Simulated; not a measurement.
# Pb2O7N2Br2, a composed functional: a self-consistent calculation at fixed positions

Program: an electronic-structure code (development build), plane waves with its own PAW datasets. The cell is a known structure type with other elements put in, then strained and with its atoms displaced. It was generated, and needn't be a real material.

## Input

Lengths are in Å, energies in eV and positions fractional. Keys for the starting density, mixing and convergence are left out.

```yaml
crystal:
  lattice:
    - [-5.599141, -0.019886, 0.006441]
    - [-0.006115, -0.023528, 5.308097]
    - [0.025898, 8.089072, 2.617959]
  atoms:
    - { symbol: Pb, position: [0.002068, 0.121757, 0.755667] }
    - { symbol: Pb, position: [0.997295, 0.876361, 0.240972] }
    - { symbol: O, position: [0.500723, 0.292097, 0.763064] }
    - { symbol: O, position: [0.501577, 0.056837, 0.236495] }
    - { symbol: O, position: [0.284355, 0.672394, 0.623018] }
    - { symbol: O, position: [0.709463, 0.303348, 0.373786] }
    - { symbol: O, position: [0.715968, 0.677348, 0.624769] }
    - { symbol: O, position: [0.285949, 0.302873, 0.377409] }
    - { symbol: "N", position: [0.503149, 0.547286, 0.680379] }
    - { symbol: "N", position: [0.502595, 0.231093, 0.321322] }
    - { symbol: Br, position: [0.750959, 0.76179, 0.999195] }
    - { symbol: Br, position: [0.25056, 0.762896, 0.996761] }
    - { symbol: O, position: [0.001802, 0.279287, 0.003347] }
kpoints:
  mp_grid: { grid: [3, 4, 3], shift: [0.5, 0.0, 0.0] }
magnetization:
  spin_polarized: false
scf:
  occupations: { method: methfessel_paxton, width: 0.0139 }
  lower_state_search: "off"
hamiltonian:
  pseudopotentials: { kind: paw }
  xc: { exchange: { rpw86: 0.21, b88: 0.79 }, correlation: pbesol }
basis:
  ecutwfc: 420
```

## Result

- Free energy: -34317.1043 eV per cell, -2639.7773 eV per atom (its zero depends on the PAW datasets)
- Energy extrapolated to zero smearing: -34317.1041 eV per cell
- Valence electrons: 94
- k-points at the start of the run: 19
- Spin: not polarised

Electrons near each atom are the smooth valence density's integral over a sphere (radii in Å: Pb 1.40, O 0.95, N 1.02, Br 1.40). The spheres may overlap, only waves up to 11 Å⁻¹ are summed, and the values aren't ionic charges.

| Atom | Electrons |
|---|---|
| Pb 1 | 11.80 |
| Pb 2 | 11.82 |
| O 3 | 5.78 |
| O 4 | 5.76 |
| O 5 | 5.63 |
| O 6 | 5.74 |
| O 7 | 5.65 |
| O 8 | 5.64 |
| N 9 | 5.66 |
| N 10 | 5.77 |
| Br 11 | 6.02 |
| Br 12 | 6.02 |
| O 13 | 5.37 |

Long-wave Fourier components of the smooth valence density, as its integral over the cell times exp(-iG·r), in electrons:

| h k l | d, Å | Re | Im |
|---|---|---|---|
| 0 0 1 | 8.100 | -0.22 | 0.03 |
| 1 0 0 | 5.599 | 3.58 | 0.14 |
| 0 1 0 | 5.057 | 6.89 | -5.94 |
| 0 1 1 | 5.031 | 7.50 | -5.56 |
| 1 0 -1 | 4.621 | 11.9 | -0.01 |
| 1 0 1 | 4.591 | 12.6 | 0.13 |
| 0 0 2 | 4.050 | -19.5 | -0.37 |
| 0 1 -1 | 3.802 | 8.80 | 13.9 |
| 0 1 2 | 3.769 | 8.21 | 13.5 |
| 1 1 0 | 3.761 | 12.9 | 4.57 |
| 1 -1 0 | 3.745 | 13.5 | -4.30 |
| 1 -1 -1 | 3.742 | 12.9 | -4.19 |
| 1 1 1 | 3.742 | 13.4 | 3.77 |
| 1 0 -2 | 3.293 | 1.40 | 0.25 |

This state isn't known to be the ground state.
